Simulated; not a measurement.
# SnAsLi, PBEsol: a self-consistent calculation at fixed positions

Program: an electronic-structure code (development build), plane waves with its own PAW datasets. The cell is a known structure type with other elements put in, at an estimated volume, with no exact symmetry. It was generated, and needn't be a real material.

## Input

Lengths are in Å, energies in eV and positions fractional. Keys for the starting density, mixing and convergence are left out.

```yaml
crystal:
  lattice:
    - [0.00667163, 3.14574683, 3.19862996]
    - [3.17405699, 0.01230006, 3.19300152]
    - [3.17432458, 3.14038699, 0.01203247]
  atoms:
    - { symbol: Sn, position: [0.935418, 0.957896, 0.078744] }
    - { symbol: As, position: [0.784383, 0.764271, 0.736706] }
    - { symbol: Li, position: [0.423871, 0.432699, 0.619242] }
kpoints:
  mp_grid: { grid: [5, 5, 5], shift: [0.0, 0.5, 0.0] }
magnetization:
  spin_polarized: false
scf:
  occupations: { method: fermi_dirac }
  lower_state_search: "off"
hamiltonian:
  pseudopotentials: { kind: paw }
  xc: pbesol
basis:
  ecutwfc: 420
```

## Result

- Free energy: -10965.5310 eV per cell, -3655.1770 eV per atom (its zero depends on the PAW datasets)
- Energy extrapolated to zero smearing: -10965.5138 eV per cell
- Valence electrons: 32
- k-points at the start of the run: 63
- Spin: not polarised

Electrons near each atom are the smooth valence density's integral over a sphere (radii in Å: Sn 1.40, As 1.40, Li 1.40). The spheres may overlap, only waves up to 11 Å⁻¹ are summed, and the values aren't ionic charges.

| Atom | Electrons |
|---|---|
| Sn 1 | 12.37 |
| As 2 | 14.27 |
| Li 3 | 2.85 |

Long-wave Fourier components of the smooth valence density, as its integral over the cell times exp(-iG·r), in electrons:

| h k l | d, Å | Re | Im |
|---|---|---|---|
| 1 1 1 | 3.667 | 4.79 | -9.73 |
| 1 0 0 | 3.657 | 9.33 | 13.8 |
| 0 0 1 | 3.649 | 5.85 | 8.22 |
| 0 1 0 | 3.648 | 8.27 | 12.8 |
| 1 1 0 | 3.190 | -2.10 | 9.96 |
| 0 1 1 | 3.171 | -0.39 | -2.49 |
| 1 0 1 | 3.137 | -0.09 | 0.13 |
| 1 2 1 | 2.251 | 14.5 | 0.98 |
| 1 0 -1 | 2.247 | 11.9 | 3.87 |
| 2 1 1 | 2.243 | 13.5 | 0.86 |
| 1 1 2 | 2.232 | 14.9 | -3.86 |
| 0 1 -1 | 2.230 | 12.8 | 4.21 |
| 1 -1 0 | 2.228 | 15.3 | -0.06 |
| 2 2 1 | 1.924 | 6.08 | 8.34 |

This state isn't known to be the ground state.
